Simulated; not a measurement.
# Sr8F15, r2SCAN: a self-consistent calculation at fixed positions

Program: an electronic-structure code (development build), plane waves with its own PAW datasets. The cell is a crystal's, with a point defect. It was generated, and needn't be a real material.

## Input

Lengths are in Å, energies in eV and positions fractional. Keys for the starting density, mixing and convergence are left out.

```yaml
crystal:
  lattice:
    - [0.0, 5.84812716, 5.84812716]
    - [5.84812716, 0.0, 5.84812716]
    - [5.84812716, 5.84812716, 0.0]
  atoms:
    - { symbol: Sr, position: [0.0, 0.0, 0.0], spin: 0.25 }
    - { symbol: Sr, position: [0.0, 0.0, 0.5], spin: 0.25 }
    - { symbol: Sr, position: [0.0, 0.5, 0.0], spin: 0.25 }
    - { symbol: Sr, position: [0.0, 0.5, 0.5] }
    - { symbol: Sr, position: [0.5, 0.0, 0.0], spin: 0.25 }
    - { symbol: Sr, position: [0.5, 0.0, 0.5] }
    - { symbol: Sr, position: [0.5, 0.5, 0.0] }
    - { symbol: Sr, position: [0.5, 0.5, 0.5] }
    - { symbol: F, position: [0.125, 0.125, 0.125] }
    - { symbol: F, position: [0.125, 0.125, 0.625] }
    - { symbol: F, position: [0.125, 0.625, 0.125] }
    - { symbol: F, position: [0.125, 0.625, 0.625] }
    - { symbol: F, position: [0.625, 0.125, 0.125] }
    - { symbol: F, position: [0.625, 0.125, 0.625] }
    - { symbol: F, position: [0.625, 0.625, 0.125] }
    - { symbol: F, position: [0.625, 0.625, 0.625] }
    - { symbol: F, position: [0.375, 0.375, 0.375] }
    - { symbol: F, position: [0.375, 0.375, 0.875] }
    - { symbol: F, position: [0.375, 0.875, 0.375] }
    - { symbol: F, position: [0.375, 0.875, 0.875] }
    - { symbol: F, position: [0.875, 0.375, 0.375] }
    - { symbol: F, position: [0.875, 0.375, 0.875] }
    - { symbol: F, position: [0.875, 0.875, 0.375] }
kpoints:
  mp_grid: { grid: [3, 3, 3], shift: [0.0, 0.0, 0.0] }
magnetization:
  spin_polarized: true
scf:
  occupations: { method: fermi_dirac, width: 0.0314 }
hamiltonian:
  pseudopotentials: { kind: paw }
  xc: r2scan
basis:
  ecutwfc: 500
```

## Result

- Free energy: -40638.5698 eV per cell, -1766.8943 eV per atom (its zero depends on the PAW datasets)
- Energy extrapolated to zero smearing: -40638.5698 eV per cell
- Valence electrons: 185
- k-points at the start of the run: 4
- Spin: collinear
- Total spin moment of the cell: about 1.0 μB

Electrons near each atom are the smooth valence density's integral over a sphere (radii in Å: Sr 1.40, F 0.96). The spheres may overlap, only waves up to 11 Å⁻¹ are summed, and the values aren't ionic charges. The spin moments are the program's own, from other spheres that don't overlap.

| Atom | Electrons | Spin moment, μB |
|---|---|---|
| Sr 1 | 8.02 | 0.02 |
| Sr 2 | 8.02 | 0.02 |
| Sr 3 | 8.02 | 0.02 |
| Sr 4 | 8.02 | 0.00 |
| Sr 5 | 8.02 | 0.02 |
| Sr 6 | 8.02 | 0.00 |
| Sr 7 | 8.02 | 0.00 |
| Sr 8 | 8.02 | 0.00 |
| F 9 | 6.74 | 0.01 |
| F 10 | 6.75 | 0.01 |
| F 11 | 6.75 | 0.01 |
| F 12 | 6.75 | 0.01 |
| F 13 | 6.75 | 0.01 |
| F 14 | 6.75 | 0.01 |
| F 15 | 6.75 | 0.01 |
| F 16 | 6.75 | 0.00 |
| F 17 | 6.75 | 0.00 |
| F 18 | 6.75 | 0.00 |
| F 19 | 6.75 | 0.00 |
| F 20 | 6.75 | 0.00 |
| F 21 | 6.75 | 0.00 |
| F 22 | 6.75 | 0.00 |
| F 23 | 6.75 | 0.00 |

Long-wave Fourier components of the smooth valence density, as its integral over the cell times exp(-iG·r), in electrons:

| h k l | d, Å | Re | Im |
|---|---|---|---|
| 0 0 1 | 6.753 | -4.73 | -4.72 |
| 0 1 0 | 6.753 | -4.73 | -4.72 |
| 1 0 0 | 6.753 | -4.73 | -4.72 |
| 1 1 1 | 6.753 | 4.73 | -4.72 |
| 0 1 1 | 5.848 | 0.00 | -6.59 |
| 1 0 1 | 5.848 | 0.00 | -6.59 |
| 1 1 0 | 5.848 | 0.00 | -6.59 |
| 1 2 1 | 4.135 | 6.16 | 0.00 |
| 2 1 1 | 4.135 | 6.16 | 0.00 |
| 0 1 -1 | 4.135 | -6.16 | 0.00 |
| 1 0 -1 | 4.135 | -6.16 | 0.00 |
| 1 1 2 | 4.135 | 6.16 | 0.00 |
| 1 -1 0 | 4.135 | -6.16 | 0.00 |
| 0 1 2 | 3.527 | 4.14 | -4.16 |

This state isn't known to be the ground state.
